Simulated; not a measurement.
# V4O6, r2SCAN: a self-consistent calculation at fixed positions

Program: an electronic-structure code (development build), plane waves with its own PAW datasets. The cell is strained, with displaced atoms. It was generated, and needn't be a real material.

## Input

Lengths are in Å, energies in eV and positions fractional. Keys for the starting density, mixing and convergence are left out.

```yaml
crystal:
  lattice:
    - [5.449162, -0.19501434, -0.33205292]
    - [3.05936299, 4.33067844, -0.23442523]
    - [2.90946936, 1.49948012, 4.02070519]
  atoms:
    - { symbol: V, position: [0.10778998, 0.09522036, 0.09513029] }
    - { symbol: V, position: [0.38767072, 0.4113352, 0.39567702] }
    - { symbol: V, position: [0.91316259, 0.87626107, 0.87446257] }
    - { symbol: V, position: [0.60937984, 0.58370074, 0.62904067] }
    - { symbol: O, position: [0.71741687, 0.78905641, 0.23190994] }
    - { symbol: O, position: [0.24644221, 0.69047592, 0.78812463] }
    - { symbol: O, position: [0.79295438, 0.24613166, 0.68840763] }
    - { symbol: O, position: [0.29499056, 0.18644011, 0.76337472] }
    - { symbol: O, position: [0.77118814, 0.27556768, 0.19902632] }
    - { symbol: O, position: [0.21861033, 0.74765895, 0.28650488] }
kpoints:
  mp_grid: { grid: [4, 4, 4], shift: [0.0, 0.0, 0.5] }
magnetization:
  spin_polarized: false
scf:
  occupations: { method: fermi_dirac, width: 0.0314 }
  lower_state_search: "off"
hamiltonian:
  pseudopotentials: { kind: paw }
  xc: r2scan
basis:
  ecutwfc: 500
```

## Result

- Free energy: -15064.7102 eV per cell, -1506.4710 eV per atom (its zero depends on the PAW datasets)
- Energy extrapolated to zero smearing: -15064.6999 eV per cell
- Valence electrons: 88
- k-points at the start of the run: 32
- Spin: not polarised

Electrons near each atom are the smooth valence density's integral over a sphere (radii in Å: V 1.40, O 0.95). The spheres may overlap, only waves up to 11 Å⁻¹ are summed, and the values aren't ionic charges.

| Atom | Electrons |
|---|---|
| V 1 | 17.52 |
| V 2 | 16.05 |
| V 3 | 16.62 |
| V 4 | 16.04 |
| O 5 | 6.08 |
| O 6 | 6.37 |
| O 7 | 6.48 |
| O 8 | 6.36 |
| O 9 | 6.22 |
| O 10 | 6.68 |

Long-wave Fourier components of the smooth valence density, as the integral over the cell of the density times exp(-iG·r), in electrons:

| h k l | d, Å | Re | Im |
|---|---|---|---|
| 1 1 1 | 4.389 | -2.09 | -1.53 |
| 1 0 0 | 4.356 | 1.75 | -1.22 |
| 0 0 1 | 4.207 | 1.28 | 2.44 |
| 0 1 0 | 4.165 | -1.16 | 1.06 |
| 1 1 0 | 3.843 | 20.8 | 0.22 |
| 0 1 1 | 3.658 | 18.3 | 0.67 |
| 1 0 1 | 3.619 | 16.9 | -0.80 |
| 2 1 1 | 2.726 | -35.0 | -0.16 |
| 1 0 -1 | 2.653 | 21.6 | -0.79 |
| 1 2 1 | 2.646 | -32.6 | -4.26 |
| 1 1 2 | 2.590 | -33.5 | -2.65 |
| 1 -1 0 | 2.556 | 20.7 | -1.50 |
| 0 1 -1 | 2.552 | 21.4 | 1.73 |
| 2 2 1 | 2.339 | -2.02 | -2.62 |

This state isn't known to be the ground state.
